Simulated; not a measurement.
# As2CaZn2, a composed functional: a self-consistent calculation at fixed positions

Program: an electronic-structure code (development build), plane waves with its own PAW datasets. The cell is strained, with displaced atoms. It was generated, and needn't be a real material.

## Input

Lengths are in Å, energies in eV and positions fractional. Keys for the starting density, mixing and convergence are left out.

```yaml
crystal:
  lattice:
    - [4.157903, -0.006316, 0.009562]
    - [-2.084422, 3.612753, 0.005869]
    - [0.016105, 0.020713, 7.099241]
  atoms:
    - { symbol: As, position: [0.369902, 0.641266, 0.270675] }
    - { symbol: As, position: [0.694533, 0.292094, 0.721185] }
    - { symbol: Ca, position: [0.982636, 0.955233, 0.993642] }
    - { symbol: Zn, position: [0.363209, 0.629024, 0.62673] }
    - { symbol: Zn, position: [0.706591, 0.407644, 0.372637] }
kpoints:
  mp_grid: { grid: [5, 5, 3], shift: [0.5, 0.5, 0.0] }
magnetization:
  spin_polarized: false
scf:
  occupations: { method: fermi_dirac }
  lower_state_search: "off"
hamiltonian:
  pseudopotentials: { kind: paw }
  xc: { exchange: slater, correlation: pbe }
basis:
  ecutwfc: 420
```

## Result

- Free energy: -17653.7830 eV per cell, -3530.7566 eV per atom (its zero depends on the PAW datasets)
- Energy extrapolated to zero smearing: -17653.7815 eV per cell
- Valence electrons: 64
- k-points at the start of the run: 38
- Spin: not polarised

Electrons near each atom are the smooth valence density's integral over a sphere (radii in Å: As 1.40, Ca 1.40, Zn 1.40). The spheres may overlap, only waves up to 11 Å⁻¹ are summed, and the values aren't ionic charges.

| Atom | Electrons |
|---|---|
| As 1 | 14.27 |
| As 2 | 14.19 |
| Ca 3 | 8.41 |
| Zn 4 | 11.37 |
| Zn 5 | 11.47 |

Long-wave Fourier components of the smooth valence density, as its integral over the cell times exp(-iG·r), in electrons:

| h k l | d, Å | Re | Im |
|---|---|---|---|
| 0 0 1 | 7.099 | -11.1 | 0.19 |
| 0 1 0 | 3.610 | -17.9 | 1.25 |
| 1 -1 0 | 3.608 | -8.05 | 4.00 |
| 1 0 0 | 3.598 | -13.6 | 4.95 |
| 0 0 2 | 3.550 | -15.4 | -0.58 |
| 0 1 1 | 3.225 | 26.4 | 6.35 |
| 1 0 1 | 3.219 | 6.36 | 0.13 |
| 1 -1 1 | 3.218 | 14.1 | -7.14 |
| 1 -1 -1 | 3.215 | 5.72 | 4.05 |
| 0 1 -1 | 3.210 | 6.15 | -3.71 |
| 1 0 -1 | 3.201 | 19.6 | -2.81 |
| 0 1 2 | 2.538 | 17.2 | 1.29 |
| 1 0 2 | 2.536 | 5.15 | 1.69 |
| 1 -1 2 | 2.532 | 23.4 | -3.37 |

This state isn't known to be the ground state.
